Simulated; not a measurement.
# S4As2O8Li2, r2SCAN: a self-consistent calculation at fixed positions

Program: an electronic-structure code (development build), plane waves with its own PAW datasets. The cell is a known structure type with other elements put in, at an estimated volume. It was generated, and needn't be a real material.

## Input

Lengths are in Å, energies in eV and positions fractional. Keys for the starting density, mixing and convergence are left out.

```yaml
crystal:
  lattice:
    - [5.123132, 0.0, 0.0]
    - [2.561566, -5.153495, 0.0]
    - [0.0, 0.0, -6.974007]
  atoms:
    - { symbol: S, position: [0.3959, 0.2082, 0.0] }
    - { symbol: S, position: [0.6041, 0.7918, 0.5] }
    - { symbol: As, position: [0.3104, 0.3792, 0.5551] }
    - { symbol: As, position: [0.6896, 0.6208, 0.0551] }
    - { symbol: O, position: [0.1679, 0.6642, 0.5228] }
    - { symbol: O, position: [0.8321, 0.3358, 0.0228] }
    - { symbol: S, position: [0.9422, 0.1156, 0.3465] }
    - { symbol: S, position: [0.0578, 0.8844, 0.8465] }
    - { symbol: O, position: [0.3682, 0.2636, 0.3581] }
    - { symbol: O, position: [0.6318, 0.7364, 0.8581] }
    - { symbol: Li, position: [0.7935, 0.413, 0.7676] }
    - { symbol: Li, position: [0.2065, 0.587, 0.2676] }
    - { symbol: O, position: [0.1182, 0.2922, 0.6604] }
    - { symbol: O, position: [0.8818, 0.7078, 0.1604] }
    - { symbol: O, position: [0.5896, 0.2922, 0.6604] }
    - { symbol: O, position: [0.4104, 0.7078, 0.1604] }
kpoints:
  mp_grid: { grid: [4, 4, 3], shift: [0.0, 0.5, 0.0] }
magnetization:
  spin_polarized: false
scf:
  occupations: { method: fermi_dirac, width: 0.0536 }
  lower_state_search: "off"
hamiltonian:
  pseudopotentials: { kind: paw }
  xc: r2scan
basis:
  ecutwfc: 500
```

## Result

- Free energy: -18280.5729 eV per cell, -1142.5358 eV per atom (its zero depends on the PAW datasets)
- Energy extrapolated to zero smearing: -18280.4952 eV per cell
- Valence electrons: 108
- k-points at the start of the run: 12
- Spin: not polarised

Electrons near each atom are the smooth valence density's integral over a sphere (radii in Å: S 1.32, As 1.40, O 0.95, Li 1.40). The spheres may overlap, only waves up to 11 Å⁻¹ are summed, and the values aren't ionic charges.

| Atom | Electrons |
|---|---|
| S 1 | 4.70 |
| S 2 | 4.70 |
| As 3 | 20.72 |
| As 4 | 20.72 |
| O 5 | 6.06 |
| O 6 | 6.06 |
| S 7 | 4.66 |
| S 8 | 4.66 |
| O 9 | 6.05 |
| O 10 | 6.05 |
| Li 11 | 6.04 |
| Li 12 | 6.04 |
| O 13 | 6.11 |
| O 14 | 6.11 |
| O 15 | 6.11 |
| O 16 | 6.11 |

Long-wave Fourier components of the smooth valence density, as its integral over the cell times exp(-iG·r), in electrons:

| h k l | d, Å | Re | Im |
|---|---|---|---|
| 0 1 0 | 5.154 | -25.9 | 0.00 |
| 1 0 0 | 4.588 | -9.67 | 0.00 |
| 1 1 0 | 4.588 | -9.67 | 0.00 |
| 0 1 1 | 4.145 | 11.5 | 18.9 |
| 0 1 -1 | 4.145 | -11.5 | 18.9 |
| 1 0 1 | 3.833 | 1.53 | 28.6 |
| 1 0 -1 | 3.833 | -1.53 | 28.6 |
| 1 1 1 | 3.833 | -1.53 | -28.6 |
| 1 1 -1 | 3.833 | 1.53 | -28.6 |
| 0 0 2 | 3.487 | 15.3 | -17.9 |
| 0 1 2 | 2.888 | -9.81 | 16.0 |
| 0 1 -2 | 2.888 | -9.81 | -16.0 |
| 1 2 0 | 2.853 | 17.8 | 0.00 |
| 1 -1 0 | 2.853 | 17.8 | 0.00 |

This state isn't known to be the ground state.
